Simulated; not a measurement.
# Se8As2Ag6, PBE: a self-consistent calculation at fixed positions

Program: an electronic-structure code (development build), plane waves with its own PAW datasets. The cell is disordered. It was generated, and needn't be a real material.

## Input

Lengths are in Å, energies in eV and positions fractional. Keys for the starting density, mixing and convergence are left out.

```yaml
crystal:
  lattice:
    - [6.836517, 0.468701, -0.42277]
    - [-0.242767, 6.750756, -1.502494]
    - [0.171856, 1.454311, 7.101928]
  atoms:
    - { symbol: Se, position: [0.087567, 0.377584, 0.259768] }
    - { symbol: Se, position: [0.189939, 0.745934, 0.270772] }
    - { symbol: Se, position: [0.57074, 0.716767, 0.198589] }
    - { symbol: Se, position: [0.640464, 0.622933, 0.844674] }
    - { symbol: Se, position: [0.197208, 0.652124, 0.629737] }
    - { symbol: Se, position: [0.345849, 0.087953, 0.327101] }
    - { symbol: As, position: [0.497118, 0.883112, 0.606394] }
    - { symbol: As, position: [0.530164, 0.491692, 0.510156] }
    - { symbol: Ag, position: [0.935741, 0.978057, 0.654138] }
    - { symbol: Ag, position: [0.328355, 0.942974, 0.958987] }
    - { symbol: Se, position: [0.864918, 0.645403, 0.433541] }
    - { symbol: Se, position: [0.004302, 0.702365, 0.945062] }
    - { symbol: Ag, position: [0.435582, 0.358718, 0.054203] }
    - { symbol: Ag, position: [0.742736, 0.183379, 0.333044] }
    - { symbol: Ag, position: [0.853705, 0.277584, 0.947024] }
    - { symbol: Ag, position: [0.265321, 0.251274, 0.680084] }
kpoints:
  mp_grid: { grid: [3, 3, 3], shift: [0.5, 0.0, 0.5] }
magnetization:
  spin_polarized: false
scf:
  occupations: { method: fermi_dirac }
  lower_state_search: "off"
hamiltonian:
  pseudopotentials: { kind: paw }
  xc: pbe
basis:
  ecutwfc: 420
```

## Result

- Free energy: -99001.3720 eV per cell, -6187.5858 eV per atom (its zero depends on the PAW datasets)
- Energy extrapolated to zero smearing: -99001.2488 eV per cell
- Valence electrons: 272
- k-points at the start of the run: 14
- Spin: not polarised

Electrons near each atom are the smooth valence density's integral over a sphere (radii in Å: Se 1.40, As 1.40, Ag 1.40). The spheres may overlap, only waves up to 11 Å⁻¹ are summed, and the values aren't ionic charges.

| Atom | Electrons |
|---|---|
| Se 1 | 14.94 |
| Se 2 | 15.02 |
| Se 3 | 14.96 |
| Se 4 | 14.95 |
| Se 5 | 15.01 |
| Se 6 | 14.96 |
| As 7 | 13.86 |
| As 8 | 13.92 |
| Ag 9 | 17.93 |
| Ag 10 | 17.96 |
| Se 11 | 15.00 |
| Se 12 | 14.91 |
| Ag 13 | 17.93 |
| Ag 14 | 17.90 |
| Ag 15 | 17.87 |
| Ag 16 | 17.93 |

Long-wave Fourier components of the smooth valence density, as its integral over the cell times exp(-iG·r), in electrons:

| h k l | d, Å | Re | Im |
|---|---|---|---|
| 0 0 1 | 7.248 | -7.04 | -5.55 |
| 0 1 0 | 6.912 | -10.7 | 11.8 |
| 1 0 0 | 6.857 | -11.0 | -18.0 |
| 0 1 -1 | 5.045 | 4.71 | -17.5 |
| 1 0 -1 | 5.037 | -3.66 | -8.49 |
| 1 1 0 | 4.980 | 1.90 | -10.3 |
| 0 1 1 | 4.961 | -17.8 | 1.63 |
| 1 0 1 | 4.927 | -0.62 | 7.54 |
| 1 -1 0 | 4.763 | -2.60 | -14.7 |
| 1 1 -1 | 4.160 | 5.01 | -21.9 |
| 1 1 1 | 4.052 | 5.85 | -12.3 |
| 1 -1 -1 | 3.987 | -8.98 | -39.7 |
| 1 -1 1 | 3.973 | -9.09 | 16.8 |
| 0 0 2 | 3.624 | -0.92 | 5.73 |

This state isn't known to be the ground state.
